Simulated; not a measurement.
# MnCo, PBE: a self-consistent calculation at fixed positions

Program: an electronic-structure code (development build), plane waves with its own PAW datasets. The cell is a known structure type with other elements put in, at an estimated volume. It was generated, and needn't be a real material.

## Input

Lengths are in Å, energies in eV and positions fractional. Keys for the starting density, mixing and convergence are left out.

```yaml
crystal:
  lattice:
    - [2.9415017, 0.0, 0.0]
    - [0.0, 2.9415017, 0.0]
    - [0.0, 0.0, 2.9415017]
  atoms:
    - { symbol: Mn, position: [0.0, 0.0, 0.0], spin: 2.53, spin_axis: [0.0, 0.0, 1.0] }
    - { symbol: Co, position: [0.5, 0.5, 0.5], spin: 1.68, spin_axis: [0.86603, 0.0, 0.5] }
kpoints:
  mp_grid: { grid: [6, 6, 6], shift: [0.5, 0.5, 0.5] }
magnetization:
  noncollinear: true
  spin_orbit: false
scf:
  occupations: { method: fermi_dirac }
hamiltonian:
  pseudopotentials: { kind: paw }
  xc: pbe
basis:
  ecutwfc: 420
```

## Result

The moments were held by a constraint that the input above leaves out: spin_locking {"lock_directions": true}.

- Free energy: -9024.8569 eV per cell, -4512.4285 eV per atom (its zero depends on the PAW datasets)
- Energy extrapolated to zero smearing: -9024.8238 eV per cell
- Valence electrons: 32
- k-points at the start of the run: 10
- Spin: spinor wavefunctions
- Total spin moment of the cell: about (1.0, 0.0, 3.8) μB

Electrons near each atom are the smooth valence density's integral over a sphere (radii in Å: Mn 1.40, Co 1.39). The spheres may overlap, only waves up to 11 Å⁻¹ are summed, and the values aren't ionic charges. The spin moments are the program's own, under a smooth weight round each atom that overlaps its neighbours', so an atom can show some of a neighbour's spin and they needn't add up to the total.

| Atom | Electrons | Spin moment (x, y, z), μB |
|---|---|---|
| Mn 1 | 14.67 | 0.00, 0.00, 2.94 |
| Co 2 | 16.79 | 1.03, 0.00, 0.68 |

Long-wave Fourier components of the smooth valence density, as its integral over the cell times exp(-iG·r), in electrons:

| h k l | d, Å | Re | Im |
|---|---|---|---|
| 0 0 1 | 2.942 | -2.21 | 0.00 |
| 0 1 0 | 2.942 | -2.21 | 0.00 |
| 1 0 0 | 2.942 | -2.21 | 0.00 |
| 0 1 1 | 2.080 | 17.6 | 0.00 |
| 0 1 -1 | 2.080 | 17.6 | 0.00 |
| 1 0 1 | 2.080 | 17.6 | 0.00 |
| 1 0 -1 | 2.080 | 17.6 | 0.00 |
| 1 1 0 | 2.080 | 17.6 | 0.00 |
| 1 -1 0 | 2.080 | 17.6 | 0.00 |
| 1 1 1 | 1.698 | -1.93 | 0.00 |
| 1 1 -1 | 1.698 | -1.93 | 0.00 |
| 1 -1 1 | 1.698 | -1.93 | 0.00 |
| 1 -1 -1 | 1.698 | -1.93 | 0.00 |
| 0 0 2 | 1.471 | 11.9 | 0.00 |
